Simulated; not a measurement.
# O8Mn2W2, PBE +U: a self-consistent calculation at fixed positions

Program: an electronic-structure code (development build), plane waves with its own PAW datasets. The cell matches entry 8103833 of the Crystallography Open Database, at 1.003 times its volume per atom.

## Input

Lengths are in Å, energies in eV and positions fractional. Keys for the starting density, mixing and convergence are left out.

```yaml
crystal:
  lattice:
    - [4.82449507, 0.0, 0.0]
    - [0.0, 5.7653717, 0.0]
    - [0.07640118, 0.0, 4.97404441]
  atoms:
    - { symbol: O, position: [0.2528, 0.3776, 0.108] }
    - { symbol: O, position: [0.7472, 0.3776, 0.392] }
    - { symbol: O, position: [0.7472, 0.6224, 0.892] }
    - { symbol: O, position: [0.2528, 0.6224, 0.608] }
    - { symbol: O, position: [0.21, 0.0987, 0.5568] }
    - { symbol: O, position: [0.79, 0.0987, 0.9432] }
    - { symbol: O, position: [0.79, 0.9013, 0.4432] }
    - { symbol: O, position: [0.21, 0.9013, 0.0568] }
    - { symbol: Mn, position: [0.5, 0.6804, 0.25], spin: 4.5 }
    - { symbol: Mn, position: [0.5, 0.3196, 0.75], spin: -4.5 }
    - { symbol: W, position: [0.0, 0.1815, 0.25], spin: 1.0 }
    - { symbol: W, position: [0.0, 0.8185, 0.75], spin: -1.0 }
kpoints:
  mp_grid: { grid: [4, 3, 4], shift: [0.0, 0.0, 0.5] }
magnetization:
  spin_polarized: true
scf:
  occupations: { method: cold, width: 0.1385 }
hamiltonian:
  pseudopotentials: { kind: paw }
  xc: pbe
  hubbard:
    projectors: all-electron-ortho-atomic
    sites: [{ species: Mn, l: d, u: 3.41, j: 0.56 }]
basis:
  ecutwfc: 420
```

## Result

- Free energy: -33109.4945 eV per cell, -2759.1245 eV per atom (its zero depends on the PAW datasets)
- Energy extrapolated to zero smearing: -33109.4945 eV per cell
- Valence electrons: 106
- k-points at the start of the run: 16
- Spin: collinear
- Total spin moment of the cell: about 0.0 μB

Electrons near each atom are the smooth valence density's integral over a sphere (radii in Å: O 0.95, Mn 1.40, W 1.40). The spheres may overlap, only waves up to 11 Å⁻¹ are summed, and the values aren't ionic charges. The spin moments are the program's own, from other spheres that don't overlap.

| Atom | Electrons | Spin moment, μB |
|---|---|---|
| O 1 | 5.79 | 0.00 |
| O 2 | 5.79 | 0.00 |
| O 3 | 5.79 | 0.00 |
| O 4 | 5.79 | 0.00 |
| O 5 | 5.80 | -0.01 |
| O 6 | 5.80 | -0.01 |
| O 7 | 5.80 | 0.01 |
| O 8 | 5.80 | 0.01 |
| Mn 9 | 14.09 | 4.15 |
| Mn 10 | 14.09 | -4.15 |
| W 11 | 13.62 | -0.01 |
| W 12 | 13.62 | 0.01 |

Long-wave Fourier components of the smooth valence density, as its integral over the cell times exp(-iG·r), in electrons:

| h k l | d, Å | Re | Im |
|---|---|---|---|
| 0 1 0 | 5.765 | 0.35 | 0.00 |
| 1 0 0 | 4.824 | 0.49 | 0.00 |
| 0 1 1 | 3.766 | 0.20 | 0.00 |
| 0 1 -1 | 3.766 | -0.20 | 0.00 |
| 1 1 0 | 3.700 | 21.1 | 0.00 |
| 1 -1 0 | 3.700 | 21.1 | 0.00 |
| 1 1 1 | 2.986 | -30.6 | 0.00 |
| 1 -1 1 | 2.986 | 30.6 | 0.00 |
| 1 1 -1 | 2.952 | 29.9 | 0.00 |
| 1 -1 -1 | 2.952 | -29.9 | 0.00 |
| 0 2 0 | 2.883 | -15.6 | 0.00 |
| 0 2 1 | 2.494 | -7.76 | 0.00 |
| 0 2 -1 | 2.494 | 7.76 | 0.00 |
| 0 0 2 | 2.487 | -14.5 | 0.00 |

This state isn't known to be the ground state.
